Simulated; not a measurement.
# NaO2Pt, PBE: a self-consistent calculation at fixed positions

Program: an electronic-structure code (development build), plane waves with its own PAW datasets. The system is an isolated atom, molecule or cluster in a periodic box.

## Input

Lengths are in Å, energies in eV and positions fractional. Keys for the starting density, mixing and convergence are left out.

```yaml
crystal:
  lattice:
    - [12.058597, 0.0, 0.0]
    - [0.0, 13.221369, 0.0]
    - [0.0, 0.0, 12.081874]
  atoms:
    - { symbol: Na, position: [0.550876513, 0.615588229, 0.512200255] }
    - { symbol: O, position: [0.578520637, 0.454628854, 0.420667318] }
    - { symbol: Pt, position: [0.526871031, 0.384411771, 0.552831952] }
    - { symbol: O, position: [0.421479363, 0.494428273, 0.579332682] }
kpoints:
  mp_grid: { grid: [1, 1, 1], shift: [0.0, 0.0, 0.0] }
magnetization:
  spin_polarized: false
scf:
  occupations: { method: fermi_dirac, width: 0.0168 }
  lower_state_search: "off"
hamiltonian:
  pseudopotentials: { kind: paw }
  xc: pbe
basis:
  ecutwfc: 420
```

## Result

- Free energy: -15137.2560 eV per cell, -3784.3140 eV per atom (its zero depends on the PAW datasets)
- Energy extrapolated to zero smearing: -15137.2391 eV per cell
- Valence electrons: 39
- k-points at the start of the run: 1
- Spin: not polarised

Electrons near each atom are the smooth valence density's integral over a sphere (radii in Å: Na 1.40, O 0.95, Pt 1.40). The spheres may overlap, only waves up to 11 Å⁻¹ are summed, and the values aren't ionic charges.

| Atom | Electrons |
|---|---|
| Na 1 | 8.17 |
| O 2 | 5.43 |
| Pt 3 | 16.85 |
| O 4 | 5.43 |

Long-wave Fourier components of the smooth valence density, as its integral over the cell times exp(-iG·r), in electrons:

| h k l | d, Å | Re | Im |
|---|---|---|---|
| 0 1 0 | 13.221 | -31.5 | -8.06 |
| 0 0 1 | 12.082 | -35.4 | 6.23 |
| 1 0 0 | 12.059 | -35.7 | 5.45 |
| 0 1 1 | 8.919 | 30.9 | 2.19 |
| 0 1 -1 | 8.919 | 26.0 | 11.5 |
| 1 1 0 | 8.909 | 29.6 | 3.64 |
| 1 -1 0 | 8.909 | 27.8 | -11.5 |
| 1 0 1 | 8.535 | 34.2 | -11.0 |
| 1 0 -1 | 8.535 | 30.9 | 0.78 |
| 1 1 1 | 7.171 | -30.9 | 1.73 |
| 1 1 -1 | 7.171 | -22.4 | -7.23 |
| 1 -1 1 | 7.171 | -24.8 | 14.5 |
| 1 -1 -1 | 7.171 | -25.9 | 5.78 |
| 0 2 0 | 6.611 | 13.9 | 11.5 |

This state isn't known to be the ground state.
